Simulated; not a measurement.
# Pr2Mo4, a composed functional: a self-consistent calculation at fixed positions

Program: an electronic-structure code (development build), plane waves with its own PAW datasets. The cell is a known structure type with other elements put in, at an estimated volume. It was generated, and needn't be a real material.

## Input

Lengths are in Å, energies in eV and positions fractional. Keys for the starting density, mixing and convergence are left out.

```yaml
crystal:
  lattice:
    - [0.0, 4.128626, 4.128626]
    - [4.128626, 0.0, 4.128626]
    - [4.128626, 4.128626, 0.0]
  atoms:
    - { symbol: Pr, position: [0.0, 0.0, 0.0] }
    - { symbol: Pr, position: [0.25, 0.25, 0.25] }
    - { symbol: Mo, position: [0.625, 0.625, 0.625] }
    - { symbol: Mo, position: [0.125, 0.625, 0.625] }
    - { symbol: Mo, position: [0.625, 0.625, 0.125] }
    - { symbol: Mo, position: [0.625, 0.125, 0.625] }
kpoints:
  mp_grid: { grid: [4, 4, 4], shift: [0.0, 0.0, 0.0] }
magnetization:
  spin_polarized: false
scf:
  occupations: { method: fermi_dirac, width: 0.117 }
  lower_state_search: standard
hamiltonian:
  pseudopotentials: { kind: paw }
  xc: { exchange: r2scan, correlation: pbesol }
basis:
  ecutwfc: 500
```

## Result

- Free energy: -33811.4327 eV per cell, -5635.2388 eV per atom (its zero depends on the PAW datasets)
- Energy extrapolated to zero smearing: -33810.9822 eV per cell
- Valence electrons: 82
- k-points at the start of the run: 36 (the crystal's symmetry wasn't imposed)
- Spin: not polarised

Electrons near each atom are the smooth valence density's integral over a sphere (radii in Å: Pr 1.40, Mo 1.40). The spheres may overlap, only waves up to 11 Å⁻¹ are summed, and the values aren't ionic charges.

| Atom | Electrons |
|---|---|
| Pr 1 | 10.38 |
| Pr 2 | 10.38 |
| Mo 3 | 12.43 |
| Mo 4 | 12.43 |
| Mo 5 | 12.43 |
| Mo 6 | 12.43 |

Long-wave Fourier components of the smooth valence density, as its integral over the cell times exp(-iG·r), in electrons:

| h k l | d, Å | Re | Im |
|---|---|---|---|
| 0 0 1 | 4.767 | -6.42 | 6.42 |
| 0 1 0 | 4.767 | -6.42 | 6.42 |
| 1 0 0 | 4.767 | -6.42 | 6.42 |
| 1 1 1 | 4.767 | -6.42 | -6.42 |
| 0 1 -1 | 2.919 | 10.6 | 0.00 |
| 1 0 -1 | 2.919 | 10.6 | 0.00 |
| 1 1 2 | 2.919 | 10.6 | 0.00 |
| 1 -1 0 | 2.919 | 10.6 | 0.00 |
| 1 2 1 | 2.919 | 10.6 | 0.00 |
| 2 1 1 | 2.919 | 10.6 | 0.00 |
| 0 1 2 | 2.490 | 12.7 | 12.7 |
| 0 2 1 | 2.490 | 12.7 | 12.7 |
| 1 0 2 | 2.490 | 12.7 | 12.7 |
| 1 -1 1 | 2.490 | 12.7 | -12.7 |

This state isn't known to be the ground state.
